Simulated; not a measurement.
# Mn4Pu2, BLYP: a self-consistent calculation at fixed positions

Program: an electronic-structure code (development build), plane waves with its own PAW datasets. The cell matches entry 1522811 of the Crystallography Open Database, at 1.013 times its volume per atom.

## Input

Lengths are in Å, energies in eV and positions fractional. Keys for the starting density, mixing and convergence are left out.

```yaml
crystal:
  lattice:
    - [0.0, 3.660805, 3.660805]
    - [3.660805, 0.0, 3.660805]
    - [3.660805, 3.660805, 0.0]
  atoms:
    - { symbol: Mn, position: [0.625, 0.625, 0.625] }
    - { symbol: Mn, position: [0.125, 0.625, 0.625] }
    - { symbol: Mn, position: [0.625, 0.625, 0.125] }
    - { symbol: Mn, position: [0.625, 0.125, 0.625] }
    - { symbol: Pu, position: [0.0, 0.0, 0.0] }
    - { symbol: Pu, position: [0.25, 0.25, 0.25] }
kpoints:
  mp_grid: { grid: [4, 4, 4], shift: [0.0, 0.0, 0.0] }
magnetization:
  spin_polarized: false
scf:
  occupations: { method: fermi_dirac }
  lower_state_search: "off"
hamiltonian:
  pseudopotentials: { kind: paw }
  xc: blyp
basis:
  ecutwfc: 420
```

## Result

- Free energy: -45831.9110 eV per cell, -7638.6518 eV per atom (its zero depends on the PAW datasets)
- Energy extrapolated to zero smearing: -45831.5194 eV per cell
- Valence electrons: 92
- k-points at the start of the run: 8
- Spin: not polarised

Electrons near each atom are the smooth valence density's integral over a sphere (radii in Å: Mn 1.40, Pu 1.40). The spheres may overlap, only waves up to 11 Å⁻¹ are summed, and the values aren't ionic charges.

| Atom | Electrons |
|---|---|
| Mn 1 | 14.71 |
| Mn 2 | 14.71 |
| Mn 3 | 14.71 |
| Mn 4 | 14.71 |
| Pu 5 | 13.43 |
| Pu 6 | 13.43 |

Long-wave Fourier components of the smooth valence density, as the integral over the cell of the density times exp(-iG·r), in electrons:

| h k l | d, Å | Re | Im |
|---|---|---|---|
| 0 1 0 | 4.227 | -6.89 | 6.89 |
| 1 0 0 | 4.227 | -6.89 | 6.89 |
| 1 1 1 | 4.227 | -6.89 | -6.89 |
| 0 0 1 | 4.227 | -6.89 | 6.89 |
| 1 2 1 | 2.589 | 11.7 | 0.00 |
| 1 -1 0 | 2.589 | 11.7 | 0.00 |
| 2 1 1 | 2.589 | 11.7 | 0.00 |
| 0 1 -1 | 2.589 | 11.7 | 0.00 |
| 1 0 -1 | 2.589 | 11.7 | 0.00 |
| 1 1 2 | 2.589 | 11.7 | 0.00 |
| 0 2 1 | 2.208 | 15.9 | 15.9 |
| 1 2 0 | 2.208 | 15.9 | 15.9 |
| 1 -1 1 | 2.208 | 15.9 | -15.9 |
| 1 -1 -1 | 2.208 | 15.9 | 15.9 |

This state isn't known to be the ground state. Spin polarisation was switched off, and a magnetic state may lie much lower.
